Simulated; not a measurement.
# Ca6P2Au8, r2SCAN: a self-consistent calculation at fixed positions

Program: an electronic-structure code (development build), plane waves with its own PAW datasets. The cell is a slab in vacuum. It was generated, and needn't be a real material.

## Input

Lengths are in Å, energies in eV and positions fractional. Keys for the starting density, mixing and convergence are left out.

```yaml
crystal:
  lattice:
    - [7.16823, 0.0, 0.0]
    - [-0.017196, 7.538028, 0.0]
    - [0.0, 0.0, 17.438507]
  atoms:
    - { symbol: Ca, position: [0.462915, 0.466496, 0.382683] }
    - { symbol: Ca, position: [0.982038, 0.579637, 0.172747] }
    - { symbol: Ca, position: [0.979519, 0.079741, 0.174803] }
    - { symbol: Ca, position: [0.468505, 0.970764, 0.378669] }
    - { symbol: Ca, position: [0.947095, 0.045097, 0.382873] }
    - { symbol: Ca, position: [0.483357, 0.520655, 0.176288] }
    - { symbol: P, position: [0.964809, 0.561405, 0.38059] }
    - { symbol: P, position: [0.479365, 0.026918, 0.173413] }
    - { symbol: Au, position: [0.339569, 0.172597, 0.096772] }
    - { symbol: Au, position: [0.672851, 0.855757, 0.121007] }
    - { symbol: Au, position: [0.618341, 0.200095, 0.250529] }
    - { symbol: Au, position: [0.298164, 0.876704, 0.245813] }
    - { symbol: Au, position: [0.13977, 0.362601, 0.308376] }
    - { symbol: Au, position: [0.782873, 0.71056, 0.318341] }
    - { symbol: Au, position: [0.82642, 0.341766, 0.049221] }
    - { symbol: Au, position: [0.190829, 0.659823, 0.028492] }
kpoints:
  mp_grid: { grid: [3, 3, 1], shift: [0.5, 0.0, 0.0] }
magnetization:
  spin_polarized: false
scf:
  occupations: { method: fermi_dirac, width: 0.0421 }
  lower_state_search: "off"
hamiltonian:
  pseudopotentials: { kind: paw }
  xc: r2scan
basis:
  ecutwfc: 500
```

## Result

- Free energy: -117753.4590 eV per cell, -7359.5912 eV per atom (its zero depends on the PAW datasets)
- Energy extrapolated to zero smearing: -117753.4270 eV per cell
- Valence electrons: 222
- k-points at the start of the run: 5
- Spin: not polarised

Electrons near each atom are the smooth valence density's integral over a sphere (radii in Å: Ca 1.40, P 1.39, Au 1.40). The spheres may overlap, only waves up to 11 Å⁻¹ are summed, and the values aren't ionic charges.

| Atom | Electrons |
|---|---|
| Ca 1 | 8.35 |
| Ca 2 | 8.38 |
| Ca 3 | 8.39 |
| Ca 4 | 8.42 |
| Ca 5 | 8.32 |
| Ca 6 | 8.35 |
| P 7 | 5.06 |
| P 8 | 6.72 |
| Au 9 | 18.11 |
| Au 10 | 18.07 |
| Au 11 | 18.11 |
| Au 12 | 18.10 |
| Au 13 | 17.95 |
| Au 14 | 18.16 |
| Au 15 | 17.72 |
| Au 16 | 17.70 |

Long-wave Fourier components of the smooth valence density, as its integral over the cell times exp(-iG·r), in electrons:

| h k l | d, Å | Re | Im |
|---|---|---|---|
| 0 0 1 | 17.439 | 41.9 | -158 |
| 0 0 2 | 8.719 | -38.3 | -20.6 |
| 0 1 0 | 7.538 | 2.02 | -2.93 |
| 1 0 0 | 7.168 | -6.27 | -0.55 |
| 0 1 1 | 6.919 | -5.73 | -12.7 |
| 0 1 -1 | 6.919 | 0.03 | 6.92 |
| 1 0 1 | 6.630 | 3.01 | 6.17 |
| 1 0 -1 | 6.630 | -2.42 | -15.4 |
| 0 0 3 | 5.813 | 28.9 | -23.0 |
| 0 1 2 | 5.702 | -21.7 | -12.0 |
| 0 1 -2 | 5.702 | -10.8 | 12.2 |
| 1 0 2 | 5.537 | 13.6 | 7.57 |
| 1 0 -2 | 5.537 | 12.6 | -14.3 |
| 1 -1 0 | 5.200 | -21.0 | -1.14 |

This state isn't known to be the ground state.
